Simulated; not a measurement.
# Pb4Cr4Ba2, PBE: a self-consistent calculation at fixed positions

Program: an electronic-structure code (development build), plane waves with its own PAW datasets. The cell is a known structure type with other elements put in, then strained and with its atoms displaced. It was generated, and needn't be a real material.

## Input

Lengths are in Å, energies in eV and positions fractional. Keys for the starting density, mixing and convergence are left out.

```yaml
crystal:
  lattice:
    - [5.159762, -0.046651, -0.035528]
    - [-0.046651, 4.730515, -0.09201]
    - [-0.086048, -0.222849, 11.62676]
  atoms:
    - { symbol: Pb, position: [0.02649, 0.508871, 0.856898] }
    - { symbol: Pb, position: [0.511421, 0.990923, 0.129905] }
    - { symbol: Cr, position: [0.001597, 0.025162, 0.017202] }
    - { symbol: Cr, position: [0.493318, 0.492438, 0.007179] }
    - { symbol: Cr, position: [0.025376, 0.510435, 0.643394] }
    - { symbol: Cr, position: [0.521346, 0.000714, 0.360006] }
    - { symbol: Ba, position: [0.015455, 0.495507, 0.255333] }
    - { symbol: Ba, position: [0.497493, 0.037217, 0.75515] }
    - { symbol: Pb, position: [0.039047, 0.038437, 0.491907] }
    - { symbol: Pb, position: [0.511042, 0.495826, 0.497188] }
kpoints:
  mp_grid: { grid: [4, 4, 2], shift: [0.0, 0.0, 0.0] }
magnetization:
  spin_polarized: false
scf:
  occupations: { method: fermi_dirac }
  lower_state_search: "off"
hamiltonian:
  pseudopotentials: { kind: paw }
  xc: pbe
basis:
  ecutwfc: 420
```

## Result

- Free energy: -73026.5073 eV per cell, -7302.6507 eV per atom (its zero depends on the PAW datasets)
- Energy extrapolated to zero smearing: -73025.9841 eV per cell
- Valence electrons: 132
- k-points at the start of the run: 20
- Spin: not polarised

Electrons near each atom are the smooth valence density's integral over a sphere (radii in Å: Pb 1.40, Cr 1.40, Ba 1.40). The spheres may overlap, only waves up to 11 Å⁻¹ are summed, and the values aren't ionic charges.

| Atom | Electrons |
|---|---|
| Pb 1 | 12.19 |
| Pb 2 | 12.23 |
| Cr 3 | 12.84 |
| Cr 4 | 12.90 |
| Cr 5 | 13.10 |
| Cr 6 | 13.05 |
| Ba 7 | 7.37 |
| Ba 8 | 7.36 |
| Pb 9 | 12.10 |
| Pb 10 | 12.09 |

Long-wave Fourier components of the smooth valence density, as its integral over the cell times exp(-iG·r), in electrons:

| h k l | d, Å | Re | Im |
|---|---|---|---|
| 0 0 1 | 11.619 | 0.76 | -2.08 |
| 0 0 2 | 5.810 | 24.8 | -1.42 |
| 1 0 0 | 5.159 | -0.48 | -4.66 |
| 1 0 -1 | 4.741 | -4.61 | -19.8 |
| 0 1 0 | 4.727 | -0.60 | -4.95 |
| 1 0 1 | 4.689 | 3.29 | 21.4 |
| 0 1 -1 | 4.439 | 0.72 | 23.5 |
| 0 1 1 | 4.321 | 1.07 | -22.1 |
| 1 0 -2 | 3.886 | -1.73 | 2.06 |
| 0 0 3 | 3.873 | 5.91 | -9.45 |
| 1 0 2 | 3.829 | -3.17 | -4.44 |
| 0 1 -2 | 3.739 | 0.82 | -5.64 |
| 0 1 2 | 3.599 | 2.04 | -1.33 |
| 1 -1 0 | 3.519 | -8.56 | 4.47 |

This state isn't known to be the ground state.
